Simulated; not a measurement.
# Ti2N2Br2, a composed functional: a self-consistent calculation at fixed positions

Program: an electronic-structure code (development build), plane waves with its own PAW datasets. The cell is strained, with displaced atoms. It was generated, and needn't be a real material.

## Input

Lengths are in Å, energies in eV and positions fractional. Keys for the starting density, mixing and convergence are left out.

```yaml
crystal:
  lattice:
    - [3.995321, -0.007481, -0.034544]
    - [-0.00638, 3.445196, -0.003392]
    - [-0.073293, -0.008438, 8.368162]
  atoms:
    - { symbol: Ti, position: [0.003198, 0.504687, 0.070079] }
    - { symbol: Ti, position: [0.493332, 7.7e-05, 0.913934] }
    - { symbol: "N", position: [0.016534, 0.997339, 0.950774] }
    - { symbol: "N", position: [0.497549, 0.487208, 0.049671] }
    - { symbol: Br, position: [0.011399, 0.003284, 0.32959] }
    - { symbol: Br, position: [0.507095, 0.509779, 0.669187] }
kpoints:
  mp_grid: { grid: [5, 5, 2], shift: [0.0, 0.5, 0.5] }
magnetization:
  spin_polarized: false
scf:
  occupations: { method: fermi_dirac, width: 0.0327 }
  lower_state_search: "off"
hamiltonian:
  pseudopotentials: { kind: paw }
  xc: { exchange: slater, correlation: vwn5 }
basis:
  ecutwfc: 420
```

## Result

- Free energy: -11045.7609 eV per cell, -1840.9601 eV per atom (its zero depends on the PAW datasets)
- Energy extrapolated to zero smearing: -11045.7609 eV per cell
- Valence electrons: 48
- k-points at the start of the run: 25
- Spin: not polarised

Electrons near each atom are the smooth valence density's integral over a sphere (radii in Å: Ti 1.40, N 1.02, Br 1.40). The spheres may overlap, only waves up to 11 Å⁻¹ are summed, and the values aren't ionic charges.

| Atom | Electrons |
|---|---|
| Ti 1 | 11.55 |
| Ti 2 | 11.44 |
| N 3 | 4.98 |
| N 4 | 4.91 |
| Br 5 | 5.99 |
| Br 6 | 6.02 |

Long-wave Fourier components of the smooth valence density, as the integral over the cell of the density times exp(-iG·r), in electrons:

| h k l | d, Å | Re | Im |
|---|---|---|---|
| 0 0 1 | 8.367 | 22.4 | 0.90 |
| 0 0 2 | 4.184 | 11.8 | 0.97 |
| 1 0 0 | 3.995 | -0.02 | -1.15 |
| 1 0 -1 | 3.630 | 0.57 | 11.0 |
| 1 0 1 | 3.581 | 0.23 | -12.6 |
| 0 1 0 | 3.445 | 0.03 | 0.14 |
| 0 1 -1 | 3.188 | -0.07 | -3.75 |
| 0 1 1 | 3.183 | -0.56 | 3.59 |
| 1 0 -2 | 2.915 | 0.58 | 2.79 |
| 1 0 2 | 2.864 | 1.72 | -3.90 |
| 0 0 3 | 2.789 | 10.3 | 0.25 |
| 0 1 -2 | 2.662 | -1.21 | -18.1 |
| 0 1 2 | 2.657 | -0.97 | 17.9 |
| 1 -1 0 | 2.614 | -2.55 | -0.98 |

This state isn't known to be the ground state.
